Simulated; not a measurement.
# YSi2Ru2, r2SCAN with spin-orbit coupling: a self-consistent calculation at fixed positions

Program: an electronic-structure code (development build), plane waves with its own PAW datasets. The cell is a known structure type with other elements put in, at an estimated volume. It was generated, and needn't be a real material.

## Input

Lengths are in Å, energies in eV and positions fractional. Keys for the starting density, mixing and convergence are left out.

```yaml
crystal:
  lattice:
    - [0.0, 4.059594, 0.0]
    - [4.059594, 0.0, 0.0]
    - [2.029797, 2.029797, -4.995184]
  atoms:
    - { symbol: "Y", position: [0.0, 0.0, 0.0] }
    - { symbol: Si, position: [0.375, 0.375, 0.25] }
    - { symbol: Si, position: [0.625, 0.625, 0.75] }
    - { symbol: Ru, position: [0.75, 0.25, 0.5], spin: 2, spin_axis: [0.35232, 0.35232, -0.86703] }
    - { symbol: Ru, position: [0.25, 0.75, 0.5], spin: 2, spin_axis: [0.35232, 0.35232, -0.86703] }
kpoints:
  mp_grid: { grid: [5, 5, 4], shift: [0.0, 0.0, 0.0] }
magnetization:
  noncollinear: true
  spin_orbit: true
scf:
  occupations: { method: fermi_dirac }
hamiltonian:
  pseudopotentials: { kind: paw_fr }
  xc: r2scan
basis:
  ecutwfc: 500
```

## Result

- Free energy: -16905.9829 eV per cell, -3381.1966 eV per atom (its zero depends on the PAW datasets)
- Energy extrapolated to zero smearing: -16905.9339 eV per cell
- Valence electrons: 51
- k-points at the start of the run: 33
- Spin: spinor wavefunctions, with every site's spin moment under 0.01 μB

Electrons near each atom are the smooth valence density's integral over a sphere (radii in Å: Y 1.40, Si 1.40, Ru 1.40). The spheres may overlap, only waves up to 11 Å⁻¹ are summed, and the values aren't ionic charges.

| Atom | Electrons |
|---|---|
| Y 1 | 8.82 |
| Si 2 | 4.00 |
| Si 3 | 4.00 |
| Ru 4 | 15.51 |
| Ru 5 | 15.51 |

Long-wave Fourier components of the smooth valence density, as its integral over the cell times exp(-iG·r), in electrons:

| h k l | d, Å | Re | Im |
|---|---|---|---|
| 0 0 1 | 4.995 | -18.5 | 0.00 |
| 0 1 0 | 3.761 | 4.01 | 0.00 |
| 0 1 1 | 3.761 | 4.01 | 0.00 |
| 1 0 0 | 3.761 | 4.01 | 0.00 |
| 1 0 1 | 3.761 | 4.01 | 0.00 |
| 1 1 1 | 2.871 | -11.7 | 0.00 |
| 1 -1 0 | 2.871 | -11.7 | 0.00 |
| 0 1 2 | 2.575 | 5.21 | 0.00 |
| 0 1 -1 | 2.575 | 5.21 | 0.00 |
| 1 0 2 | 2.575 | 5.21 | 0.00 |
| 1 0 -1 | 2.575 | 5.21 | 0.00 |
| 0 0 2 | 2.498 | 18.7 | 0.00 |
| 1 1 0 | 2.489 | 19.9 | 0.00 |
| 1 1 2 | 2.489 | 19.9 | 0.00 |

This state isn't known to be the ground state.
